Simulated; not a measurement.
# Sn2Al2Tm3, r2SCAN: a self-consistent calculation at fixed positions

Program: an electronic-structure code (development build), plane waves with its own PAW datasets. The cell is a known structure type with other elements put in, then strained and with its atoms displaced. It was generated, and needn't be a real material.

## Input

Lengths are in Å, energies in eV and positions fractional. Keys for the starting density, mixing and convergence are left out.

```yaml
crystal:
  lattice:
    - [0.031677, -0.021221, 4.613859]
    - [4.338581, 0.077688, 0.028608]
    - [2.325661, 9.390709, -2.335108]
  atoms:
    - { symbol: Sn, position: [0.318362, 0.673046, 0.707367] }
    - { symbol: Sn, position: [0.646805, 0.39442, 0.263425] }
    - { symbol: Al, position: [0.432152, 0.056399, 0.873915] }
    - { symbol: Al, position: [0.587296, 0.973542, 0.134761] }
    - { symbol: Tm, position: [0.017558, 0.483897, 0.007611] }
    - { symbol: Tm, position: [0.162553, 0.823898, 0.371933] }
    - { symbol: Tm, position: [0.811194, 0.212716, 0.614889] }
kpoints:
  mp_grid: { grid: [4, 4, 2], shift: [0.5, 0.0, 0.0] }
magnetization:
  spin_polarized: false
scf:
  occupations: { method: fermi_dirac, width: 0.0141 }
  lower_state_search: standard
hamiltonian:
  pseudopotentials: { kind: paw }
  xc: r2scan
basis:
  ecutwfc: 500
```

## Result

- Free energy: -51926.8135 eV per cell, -7418.1162 eV per atom (its zero depends on the PAW datasets)
- Energy extrapolated to zero smearing: -51926.7805 eV per cell
- Valence electrons: 103
- k-points at the start of the run: 16
- Spin: not polarised

Electrons near each atom are the smooth valence density's integral over a sphere (radii in Å: Sn 1.40, Al 1.40, Tm 1.40). The spheres may overlap, only waves up to 11 Å⁻¹ are summed, and the values aren't ionic charges.

| Atom | Electrons |
|---|---|
| Sn 1 | 12.46 |
| Sn 2 | 12.56 |
| Al 3 | 2.11 |
| Al 4 | 2.37 |
| Tm 5 | 20.77 |
| Tm 6 | 20.82 |
| Tm 7 | 20.79 |

Long-wave Fourier components of the smooth valence density, as its integral over the cell times exp(-iG·r), in electrons:

| h k l | d, Å | Re | Im |
|---|---|---|---|
| 0 0 1 | 9.336 | -10.8 | -2.87 |
| 0 0 2 | 4.668 | 0.22 | -5.48 |
| 1 0 -1 | 4.489 | 10.8 | -0.92 |
| 1 0 0 | 4.469 | 22.2 | -1.72 |
| 0 1 1 | 4.258 | -14.7 | -0.79 |
| 0 1 0 | 4.190 | -16.2 | -0.76 |
| 1 0 -2 | 3.723 | 1.10 | -1.40 |
| 1 0 1 | 3.690 | 1.65 | -3.20 |
| 0 1 2 | 3.620 | -32.4 | 0.38 |
| 0 1 -1 | 3.499 | -30.8 | -2.68 |
| 1 1 0 | 3.181 | 31.8 | -2.43 |
| 1 -1 -1 | 3.138 | 31.1 | 11.4 |
| 0 0 3 | 3.112 | 44.5 | 2.74 |
| 1 1 1 | 3.030 | -42.0 | 0.90 |

This state isn't known to be the ground state.
